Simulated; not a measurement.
# Cs2NiLi6Na, a composed functional: a self-consistent calculation at fixed positions

Program: an electronic-structure code (development build), plane waves with its own PAW datasets. The cell is a known structure type with other elements put in, at an estimated volume. It was generated, and needn't be a real material.

## Input

Lengths are in Å, energies in eV and positions fractional. Keys for the starting density, mixing and convergence are left out.

```yaml
crystal:
  lattice:
    - [0.0, 4.39369511, 4.39369511]
    - [4.39369511, 0.0, 4.39369511]
    - [4.39369511, 4.39369511, 0.0]
  atoms:
    - { symbol: Cs, position: [0.25, 0.25, 0.25] }
    - { symbol: Cs, position: [0.75, 0.75, 0.75] }
    - { symbol: Ni, position: [0.0, 0.0, 0.0] }
    - { symbol: Li, position: [0.7769, 0.2231, 0.2231] }
    - { symbol: Li, position: [0.2231, 0.7769, 0.2231] }
    - { symbol: Li, position: [0.2231, 0.7769, 0.7769] }
    - { symbol: Li, position: [0.7769, 0.2231, 0.7769] }
    - { symbol: Li, position: [0.2231, 0.2231, 0.7769] }
    - { symbol: Li, position: [0.7769, 0.7769, 0.2231] }
    - { symbol: Na, position: [0.5, 0.5, 0.5] }
kpoints:
  mp_grid: { grid: [4, 4, 4], shift: [0.0, 0.0, 0.0] }
magnetization:
  spin_polarized: false
scf:
  occupations: { method: fermi_dirac }
  lower_state_search: "off"
hamiltonian:
  pseudopotentials: { kind: paw }
  xc: { exchange: { pbe: 0.85, slater: 0.15 }, correlation: lyp }
basis:
  ecutwfc: 420
```

## Result

- Free energy: -19785.3506 eV per cell, -1978.5351 eV per atom (its zero depends on the PAW datasets)
- Energy extrapolated to zero smearing: -19785.2654 eV per cell
- Valence electrons: 63
- k-points at the start of the run: 8
- Spin: not polarised

Electrons near each atom are the smooth valence density's integral over a sphere (radii in Å: Cs 1.40, Ni 1.38, Li 1.40, Na 1.40). The spheres may overlap, only waves up to 11 Å⁻¹ are summed, and the values aren't ionic charges.

| Atom | Electrons |
|---|---|
| Cs 1 | 6.76 |
| Cs 2 | 6.76 |
| Ni 3 | 18.10 |
| Li 4 | 3.36 |
| Li 5 | 3.36 |
| Li 6 | 3.36 |
| Li 7 | 3.36 |
| Li 8 | 3.36 |
| Li 9 | 3.36 |
| Na 10 | 8.67 |

Long-wave Fourier components of the smooth valence density, as its integral over the cell times exp(-iG·r), in electrons:

| h k l | d, Å | Re | Im |
|---|---|---|---|
| 0 0 1 | 5.073 | 11.0 | 0.00 |
| 0 1 0 | 5.073 | 11.0 | 0.00 |
| 1 0 0 | 5.073 | 11.0 | 0.00 |
| 1 1 1 | 5.073 | 11.0 | 0.00 |
| 0 1 1 | 4.394 | 18.0 | 0.00 |
| 1 0 1 | 4.394 | 18.0 | 0.00 |
| 1 1 0 | 4.394 | 18.0 | 0.00 |
| 1 2 1 | 3.107 | 23.7 | 0.00 |
| 2 1 1 | 3.107 | 23.7 | 0.00 |
| 0 1 -1 | 3.107 | 23.7 | 0.00 |
| 1 0 -1 | 3.107 | 23.7 | 0.00 |
| 1 1 2 | 3.107 | 23.7 | 0.00 |
| 1 -1 0 | 3.107 | 23.7 | 0.00 |
| 0 1 2 | 2.650 | 5.96 | 0.00 |

This state isn't known to be the ground state.
